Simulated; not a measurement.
# CePd5, PBE +U: a self-consistent calculation at fixed positions

Program: an electronic-structure code (development build), plane waves with its own PAW datasets. The cell is a known structure type with other elements put in, at an estimated volume. It was generated, and needn't be a real material.

## Input

Lengths are in Å, energies in eV and positions fractional. Keys for the starting density, mixing and convergence are left out.

```yaml
crystal:
  lattice:
    - [2.58909124, 4.48443414, 0.0]
    - [-2.58909124, 4.48443414, 0.0]
    - [0.0, 0.0, 4.18316199]
  atoms:
    - { symbol: Ce, position: [0.0, 0.0, 0.0] }
    - { symbol: Pd, position: [0.3333, 0.3334, 0.0] }
    - { symbol: Pd, position: [0.6666, 0.6667, 0.0] }
    - { symbol: Pd, position: [0.5, 0.5, 0.5] }
    - { symbol: Pd, position: [0.5, 0.0, 0.5] }
    - { symbol: Pd, position: [0.0, 0.5, 0.5] }
kpoints:
  mp_grid: { grid: [4, 4, 4], shift: [0.0, 0.0, 0.5] }
magnetization:
  spin_polarized: true
scf:
  occupations: { method: fermi_dirac }
hamiltonian:
  pseudopotentials: { kind: paw }
  xc: pbe
  hubbard:
    projectors: all-electron-ortho-atomic
    sites:
      - { species: Ce, l: f, u_eff: 4.12 }
      - { species: Pd, l: d, u_eff: 1.75 }
basis:
  ecutwfc: 420
```

## Result

- Free energy: -41438.5965 eV per cell, -6906.4328 eV per atom (its zero depends on the PAW datasets)
- Energy extrapolated to zero smearing: -41438.5064 eV per cell
- Valence electrons: 102
- k-points at the start of the run: 32 (the crystal's symmetry wasn't imposed)
- Spin: collinear
- Total spin moment of the cell: about 0.9 μB

Electrons near each atom are the smooth valence density's integral over a sphere (radii in Å: Ce 1.40, Pd 1.40). The spheres may overlap, only waves up to 11 Å⁻¹ are summed, and the values aren't ionic charges. The spin moments are the program's own, from other spheres that don't overlap.

| Atom | Electrons | Spin moment, μB |
|---|---|---|
| Ce 1 | 9.31 | 0.98 |
| Pd 2 | 17.71 | -0.02 |
| Pd 3 | 17.71 | -0.02 |
| Pd 4 | 17.71 | -0.02 |
| Pd 5 | 17.71 | -0.02 |
| Pd 6 | 17.71 | -0.02 |

Long-wave Fourier components of the smooth valence density, as the integral over the cell of the density times exp(-iG·r), in electrons:

| h k l | d, Å | Re | Im |
|---|---|---|---|
| 0 1 0 | 4.484 | -21.9 | 0.00 |
| 1 0 0 | 4.484 | -21.9 | 0.00 |
| 1 1 0 | 4.484 | -21.9 | 0.00 |
| 0 0 1 | 4.183 | -7.14 | 0.00 |
| 0 1 1 | 3.059 | 4.71 | 0.00 |
| 0 1 -1 | 3.059 | 4.72 | 0.00 |
| 1 0 1 | 3.059 | 4.71 | 0.00 |
| 1 0 -1 | 3.059 | 4.72 | 0.00 |
| 1 1 1 | 3.059 | 4.73 | 0.00 |
| 1 1 -1 | 3.059 | 4.72 | 0.00 |
| 1 -1 0 | 2.589 | 13.5 | 0.01 |
| 1 2 0 | 2.589 | 13.5 | -0.01 |
| 2 1 0 | 2.589 | 13.5 | 0.01 |
| 0 2 0 | 2.242 | 19.6 | 0.01 |

This state isn't known to be the ground state. An open f shell has many self-consistent states, and a run often ends in a higher one.
